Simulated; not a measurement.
# Ir4Dy4Pb2, PBE: a self-consistent calculation at fixed positions

Program: an electronic-structure code (development build), plane waves with its own PAW datasets. The cell is a known structure type with other elements put in, then strained and with its atoms displaced. It was generated, and needn't be a real material.

## Input

Lengths are in Å, energies in eV and positions fractional. Keys for the starting density, mixing and convergence are left out.

```yaml
crystal:
  lattice:
    - [8.018389, -0.027795, -0.00333]
    - [-0.027795, 7.387913, 0.330454]
    - [-0.001603, 0.159048, 3.607939]
  atoms:
    - { symbol: Ir, position: [0.391241, 0.88413, 0.052498] }
    - { symbol: Ir, position: [0.114375, 0.377629, 0.994074] }
    - { symbol: Ir, position: [0.63913, 0.127652, 0.012432] }
    - { symbol: Ir, position: [0.908415, 0.626102, 0.039037] }
    - { symbol: Dy, position: [0.159202, 0.690921, 0.467285] }
    - { symbol: Dy, position: [0.311645, 0.179854, 0.451917] }
    - { symbol: Dy, position: [0.804481, 0.31439, 0.453627] }
    - { symbol: Dy, position: [0.675407, 0.833692, 0.504398] }
    - { symbol: Pb, position: [0.97988, 0.006879, 0.020316] }
    - { symbol: Pb, position: [0.467541, 0.486788, 0.024133] }
kpoints:
  mp_grid: { grid: [3, 3, 5], shift: [0.5, 0.5, 0.5] }
magnetization:
  spin_polarized: false
scf:
  occupations: { method: fermi_dirac }
  lower_state_search: "off"
hamiltonian:
  pseudopotentials: { kind: paw }
  xc: pbe
basis:
  ecutwfc: 420
```

## Result

- Free energy: -113964.7420 eV per cell, -11396.4742 eV per atom (its zero depends on the PAW datasets)
- Energy extrapolated to zero smearing: -113963.3594 eV per cell
- Valence electrons: 176
- k-points at the start of the run: 23
- Spin: not polarised

Electrons near each atom are the smooth valence density's integral over a sphere (radii in Å: Ir 1.40, Dy 1.40, Pb 1.40). The spheres may overlap, only waves up to 11 Å⁻¹ are summed, and the values aren't ionic charges.

| Atom | Electrons |
|---|---|
| Ir 1 | 15.99 |
| Ir 2 | 16.08 |
| Ir 3 | 16.16 |
| Ir 4 | 16.11 |
| Dy 5 | 18.16 |
| Dy 6 | 18.11 |
| Dy 7 | 18.19 |
| Dy 8 | 18.06 |
| Pb 9 | 12.18 |
| Pb 10 | 12.12 |

Long-wave Fourier components of the smooth valence density, as its integral over the cell times exp(-iG·r), in electrons:

| h k l | d, Å | Re | Im |
|---|---|---|---|
| 1 0 0 | 8.018 | 3.77 | 0.59 |
| 0 1 0 | 7.366 | 3.50 | -2.63 |
| 1 -1 0 | 5.444 | -23.4 | 2.52 |
| 1 1 0 | 5.405 | -18.5 | 8.87 |
| 2 0 0 | 4.009 | -12.5 | -0.58 |
| 0 2 0 | 3.683 | -17.9 | 2.73 |
| 0 0 1 | 3.597 | 7.77 | -20.5 |
| 2 -1 0 | 3.532 | -13.8 | -11.1 |
| 2 1 0 | 3.511 | 2.46 | 10.5 |
| 1 -2 0 | 3.356 | 5.57 | 7.11 |
| 0 1 1 | 3.352 | -3.55 | -2.99 |
| 1 2 0 | 3.338 | -11.0 | -7.94 |
| 1 0 -1 | 3.283 | 4.40 | -1.47 |
| 1 0 1 | 3.282 | -1.03 | -1.26 |

This state isn't known to be the ground state.
